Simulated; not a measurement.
# Pb2Fe4O8, r2SCAN +U: a self-consistent calculation at fixed positions

Program: an electronic-structure code (development build), plane waves with its own PAW datasets. The cell is a known structure type with other elements put in, then strained and with its atoms displaced. It was generated, and needn't be a real material.

## Input

Lengths are in Å, energies in eV and positions fractional. Keys for the starting density, mixing and convergence are left out.

```yaml
crystal:
  lattice:
    - [-0.026153, 4.492152, 4.46354]
    - [4.483271, -0.014595, 4.451981]
    - [4.507194, 4.504517, -0.038518]
  atoms:
    - { symbol: Pb, position: [0.009386, 0.938971, 0.053726] }
    - { symbol: Pb, position: [0.265073, 0.235261, 0.250414] }
    - { symbol: Fe, position: [0.650895, 0.609459, 0.567383] }
    - { symbol: Fe, position: [0.194258, 0.644946, 0.576265] }
    - { symbol: Fe, position: [0.657849, 0.637416, 0.080515] }
    - { symbol: Fe, position: [0.617408, 0.106214, 0.626582] }
    - { symbol: O, position: [0.33588, 0.396895, 0.383533] }
    - { symbol: O, position: [0.319914, 0.918393, 0.919951] }
    - { symbol: O, position: [0.410661, 0.372759, 0.862605] }
    - { symbol: O, position: [0.845677, 0.378296, 0.935455] }
    - { symbol: O, position: [0.833082, 0.338433, 0.424521] }
    - { symbol: O, position: [0.900376, 0.855196, 0.887564] }
    - { symbol: O, position: [0.368066, 0.865321, 0.377132] }
    - { symbol: O, position: [0.864722, 0.875865, 0.370406] }
kpoints:
  mp_grid: { grid: [4, 4, 4], shift: [0.0, 0.5, 0.0] }
magnetization:
  spin_polarized: false
scf:
  occupations: { method: fermi_dirac }
  lower_state_search: "off"
hamiltonian:
  pseudopotentials: { kind: paw }
  xc: r2scan
  hubbard:
    projectors: all-electron-ortho-atomic
    sites: [{ species: Fe, l: d, u_eff: 5.63 }]
basis:
  ecutwfc: 500
```

## Result

- Free energy: -46304.4408 eV per cell, -3307.4601 eV per atom (its zero depends on the PAW datasets)
- Energy extrapolated to zero smearing: -46304.4328 eV per cell
- Valence electrons: 140
- k-points at the start of the run: 32
- Spin: not polarised

Electrons near each atom are the smooth valence density's integral over a sphere (radii in Å: Pb 1.40, Fe 1.40, O 0.95). The spheres may overlap, only waves up to 11 Å⁻¹ are summed, and the values aren't ionic charges.

| Atom | Electrons |
|---|---|
| Pb 1 | 14.00 |
| Pb 2 | 12.51 |
| Fe 3 | 15.38 |
| Fe 4 | 15.64 |
| Fe 5 | 15.43 |
| Fe 6 | 15.12 |
| O 7 | 5.74 |
| O 8 | 5.97 |
| O 9 | 5.67 |
| O 10 | 5.64 |
| O 11 | 5.69 |
| O 12 | 5.77 |
| O 13 | 5.87 |
| O 14 | 6.00 |

Eigenvalues of the Hubbard occupation matrices (for one spin):

- Fe 3 3d: 0.09 0.11 0.99 0.99 1.00
- Fe 4 3d: 0.08 0.12 0.99 1.00 1.00
- Fe 5 3d: 0.07 0.14 0.99 0.99 1.00
- Fe 6 3d: 0.07 0.12 0.99 1.00 1.00

Long-wave Fourier components of the smooth valence density, as its integral over the cell times exp(-iG·r), in electrons:

| h k l | d, Å | Re | Im |
|---|---|---|---|
| 0 0 1 | 5.221 | -11.3 | -0.39 |
| 1 0 0 | 5.202 | -11.0 | 7.94 |
| 0 1 0 | 5.184 | -5.88 | 14.2 |
| 1 1 1 | 5.162 | -13.9 | -6.39 |
| 0 1 1 | 4.508 | 7.10 | 0.34 |
| 1 0 1 | 4.506 | 4.13 | -2.93 |
| 1 1 0 | 4.477 | 4.58 | 1.99 |
| 1 0 -1 | 3.194 | 19.0 | 9.24 |
| 1 -1 0 | 3.188 | 15.1 | -9.05 |
| 1 1 2 | 3.186 | 16.6 | -15.3 |
| 0 1 -1 | 3.185 | 12.5 | 2.02 |
| 2 1 1 | 3.166 | 18.2 | 1.22 |
| 1 2 1 | 3.159 | 14.6 | -9.18 |
| 0 1 2 | 2.726 | 3.32 | 26.5 |

This state isn't known to be the ground state.
